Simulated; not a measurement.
# BaAu, PBE: a self-consistent calculation at fixed positions

Program: an electronic-structure code (development build), plane waves with its own PAW datasets. The system is an isolated atom, molecule or cluster in a periodic box.

## Input

Lengths are in Å, energies in eV and positions fractional. Keys for the starting density, mixing and convergence are left out.

```yaml
crystal:
  lattice:
    - [12.873142, 0.0, 0.0]
    - [0.0, 10.967096, 0.0]
    - [0.0, 0.0, 15.425486]
  atoms:
    - { symbol: Ba, position: [0.572504, 0.526998, 0.564428] }
    - { symbol: Au, position: [0.401852, 0.337455, 0.807879] }
kpoints:
  mp_grid: { grid: [1, 1, 1], shift: [0.0, 0.0, 0.0] }
magnetization:
  spin_polarized: false
scf:
  occupations: { method: fermi_dirac, width: 0.0255 }
  lower_state_search: "off"
hamiltonian:
  pseudopotentials: { kind: paw }
  xc: pbe
basis:
  ecutwfc: 420
```

## Result

- Free energy: -19095.0028 eV per cell, -9547.5014 eV per atom (its zero depends on the PAW datasets)
- Energy extrapolated to zero smearing: -19094.9851 eV per cell
- Valence electrons: 29
- k-points at the start of the run: 1
- Spin: not polarised

Electrons near each atom are the smooth valence density's integral over a sphere (radii in Å: Ba 1.40, Au 1.40). The spheres may overlap, only waves up to 11 Å⁻¹ are summed, and the values aren't ionic charges.

| Atom | Electrons |
|---|---|
| Ba 1 | 7.20 |
| Au 2 | 17.64 |

Long-wave Fourier components of the smooth valence density, as its integral over the cell times exp(-iG·r), in electrons:

| h k l | d, Å | Re | Im |
|---|---|---|---|
| 0 0 1 | 15.425 | -1.54 | 21.4 |
| 1 0 0 | 12.873 | -23.3 | -7.02 |
| 0 1 0 | 10.967 | -18.2 | -14.5 |
| 1 0 1 | 9.884 | 10.1 | -24.2 |
| 1 0 -1 | 9.884 | -6.97 | 9.88 |
| 0 1 1 | 8.938 | 18.0 | -18.9 |
| 0 1 -1 | 8.938 | -10.0 | 5.31 |
| 1 1 0 | 8.348 | 5.30 | 13.4 |
| 1 -1 0 | 8.348 | 24.3 | -9.38 |
| 0 0 2 | 7.713 | -8.00 | 6.22 |
| 1 1 1 | 7.342 | -20.9 | 11.7 |
| 1 1 -1 | 7.342 | 8.72 | 9.01 |
| 1 -1 1 | 7.342 | 6.39 | 17.6 |
| 1 -1 -1 | 7.342 | -8.34 | -18.6 |

This state isn't known to be the ground state.
